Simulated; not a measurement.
# Zn2Na2O6B2, PBE: a self-consistent calculation at fixed positions

Program: an electronic-structure code (development build), plane waves with its own PAW datasets. The cell is a known structure type with other elements put in, then strained and with its atoms displaced. It was generated, and needn't be a real material.

## Input

Lengths are in Å, energies in eV and positions fractional. Keys for the starting density, mixing and convergence are left out.

```yaml
crystal:
  lattice:
    - [4.812317, 0.020738, -0.011051]
    - [2.387956, -4.213419, -0.00252]
    - [0.905813, 0.007574, -5.301438]
  atoms:
    - { symbol: Zn, position: [0.012692, 0.990787, 0.996774] }
    - { symbol: Zn, position: [0.019392, 0.992477, 0.499609] }
    - { symbol: Na, position: [0.326861, 0.335312, 0.744877] }
    - { symbol: Na, position: [0.66308, 0.669686, 0.236027] }
    - { symbol: O, position: [0.816049, 0.819061, 0.790149] }
    - { symbol: O, position: [0.361737, 0.835454, 0.705617] }
    - { symbol: O, position: [0.195107, 0.176429, 0.209542] }
    - { symbol: O, position: [0.634705, 0.190123, 0.29812] }
    - { symbol: O, position: [0.824652, 0.355471, 0.75322] }
    - { symbol: O, position: [0.187542, 0.634439, 0.253288] }
    - { symbol: B, position: [0.662312, 0.656654, 0.744298] }
    - { symbol: B, position: [0.33844, 0.324718, 0.24303] }
kpoints:
  mp_grid: { grid: [4, 4, 4], shift: [0.5, 0.0, 0.0] }
magnetization:
  spin_polarized: false
scf:
  occupations: { method: fermi_dirac }
  lower_state_search: "off"
hamiltonian:
  pseudopotentials: { kind: paw }
  xc: pbe
basis:
  ecutwfc: 420
```

## Result

- Free energy: -13332.8307 eV per cell, -1111.0692 eV per atom (its zero depends on the PAW datasets)
- Energy extrapolated to zero smearing: -13332.8307 eV per cell
- Valence electrons: 84
- k-points at the start of the run: 32
- Spin: not polarised

Electrons near each atom are the smooth valence density's integral over a sphere (radii in Å: Zn 1.40, Na 1.40, O 0.95, B 1.15). The spheres may overlap, only waves up to 11 Å⁻¹ are summed, and the values aren't ionic charges.

| Atom | Electrons |
|---|---|
| Zn 1 | 11.99 |
| Zn 2 | 12.08 |
| Na 3 | 8.49 |
| Na 4 | 8.48 |
| O 5 | 5.95 |
| O 6 | 6.02 |
| O 7 | 6.07 |
| O 8 | 5.98 |
| O 9 | 6.04 |
| O 10 | 6.01 |
| B 11 | 6.18 |
| B 12 | 6.58 |

Long-wave Fourier components of the smooth valence density, as its integral over the cell times exp(-iG·r), in electrons:

| h k l | d, Å | Re | Im |
|---|---|---|---|
| 0 0 1 | 5.299 | 0.05 | 0.22 |
| 0 1 0 | 4.224 | 12.7 | 0.52 |
| 1 0 0 | 4.149 | 11.4 | -2.52 |
| 1 1 0 | 4.120 | 11.5 | -1.23 |
| 1 0 1 | 3.535 | 1.68 | 2.39 |
| 1 1 1 | 3.514 | -1.97 | -0.77 |
| 0 1 -1 | 3.305 | -0.70 | 0.18 |
| 0 1 1 | 3.301 | 0.02 | 1.41 |
| 1 0 -1 | 3.052 | 2.87 | -0.14 |
| 1 1 -1 | 3.042 | -3.30 | 0.05 |
| 0 0 2 | 2.650 | -21.6 | -0.83 |
| 1 -1 0 | 2.430 | 21.0 | -2.38 |
| 1 2 0 | 2.412 | 21.0 | -0.98 |
| 1 0 2 | 2.403 | 14.0 | 0.33 |

This state isn't known to be the ground state.
